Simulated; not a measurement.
# Y2Se6Ag2Ba2, PBE: a self-consistent calculation at fixed positions

Program: an electronic-structure code (development build), plane waves with its own PAW datasets. The cell is a slab in vacuum. It was generated, and needn't be a real material.

## Input

Lengths are in Å, energies in eV and positions fractional. Keys for the starting density, mixing and convergence are left out.

```yaml
crystal:
  lattice:
    - [7.269237, 0.0, 0.0]
    - [1.593386, -11.680853, 0.0]
    - [0.0, 0.0, 11.948256]
  atoms:
    - { symbol: "Y", position: [0.149304, 0.135834, 0.280797] }
    - { symbol: "Y", position: [0.064501, 0.54086, 0.130593] }
    - { symbol: Se, position: [0.781477, 0.119131, 0.151875] }
    - { symbol: Se, position: [0.371466, 0.650093, 0.216136] }
    - { symbol: Se, position: [0.329452, 0.987323, 0.106619] }
    - { symbol: Se, position: [0.735273, 0.465887, 0.045307] }
    - { symbol: Ag, position: [0.975548, 0.283474, 0.059555] }
    - { symbol: Ag, position: [0.163179, 0.829359, 0.198592] }
    - { symbol: Se, position: [0.872694, 0.776047, 0.082845] }
    - { symbol: Se, position: [0.246333, 0.318525, 0.177559] }
    - { symbol: Ba, position: [0.621737, 0.357945, 0.285071] }
    - { symbol: Ba, position: [0.624312, 0.883421, 0.279683] }
kpoints:
  mp_grid: { grid: [3, 2, 1], shift: [0.5, 0.5, 0.0] }
magnetization:
  spin_polarized: false
scf:
  occupations: { method: fermi_dirac }
  lower_state_search: "off"
hamiltonian:
  pseudopotentials: { kind: paw }
  xc: pbe
basis:
  ecutwfc: 420
```

## Result

- Free energy: -67600.1850 eV per cell, -5633.3487 eV per atom (its zero depends on the PAW datasets)
- Energy extrapolated to zero smearing: -67600.1013 eV per cell
- Valence electrons: 176
- k-points at the start of the run: 3
- Spin: not polarised

Electrons near each atom are the smooth valence density's integral over a sphere (radii in Å: Y 1.40, Se 1.40, Ag 1.40, Ba 1.40). The spheres may overlap, only waves up to 11 Å⁻¹ are summed, and the values aren't ionic charges.

| Atom | Electrons |
|---|---|
| Y 1 | 8.80 |
| Y 2 | 8.70 |
| Se 3 | 14.85 |
| Se 4 | 15.00 |
| Se 5 | 14.90 |
| Se 6 | 14.93 |
| Ag 7 | 18.05 |
| Ag 8 | 18.09 |
| Se 9 | 14.90 |
| Se 10 | 15.17 |
| Ba 11 | 7.34 |
| Ba 12 | 7.35 |

Long-wave Fourier components of the smooth valence density, as its integral over the cell times exp(-iG·r), in electrons:

| h k l | d, Å | Re | Im |
|---|---|---|---|
| 0 0 1 | 11.948 | 85.0 | -124 |
| 0 1 0 | 11.681 | 1.52 | -6.56 |
| 0 1 1 | 8.352 | -5.72 | -14.8 |
| 0 1 -1 | 8.352 | -7.48 | 1.79 |
| 1 0 0 | 7.202 | 23.8 | -10.9 |
| 1 1 0 | 6.538 | 10.2 | -21.5 |
| 1 0 1 | 6.168 | 3.94 | -0.50 |
| 1 0 -1 | 6.168 | 49.5 | 16.1 |
| 0 0 2 | 5.974 | -27.6 | -87.1 |
| 0 2 0 | 5.840 | -18.3 | 18.0 |
| 1 -1 0 | 5.791 | -10.3 | -0.12 |
| 1 1 1 | 5.736 | -8.45 | -31.0 |
| 1 1 -1 | 5.736 | 0.69 | -3.33 |
| 0 1 2 | 5.319 | -14.0 | -14.2 |

This state isn't known to be the ground state.
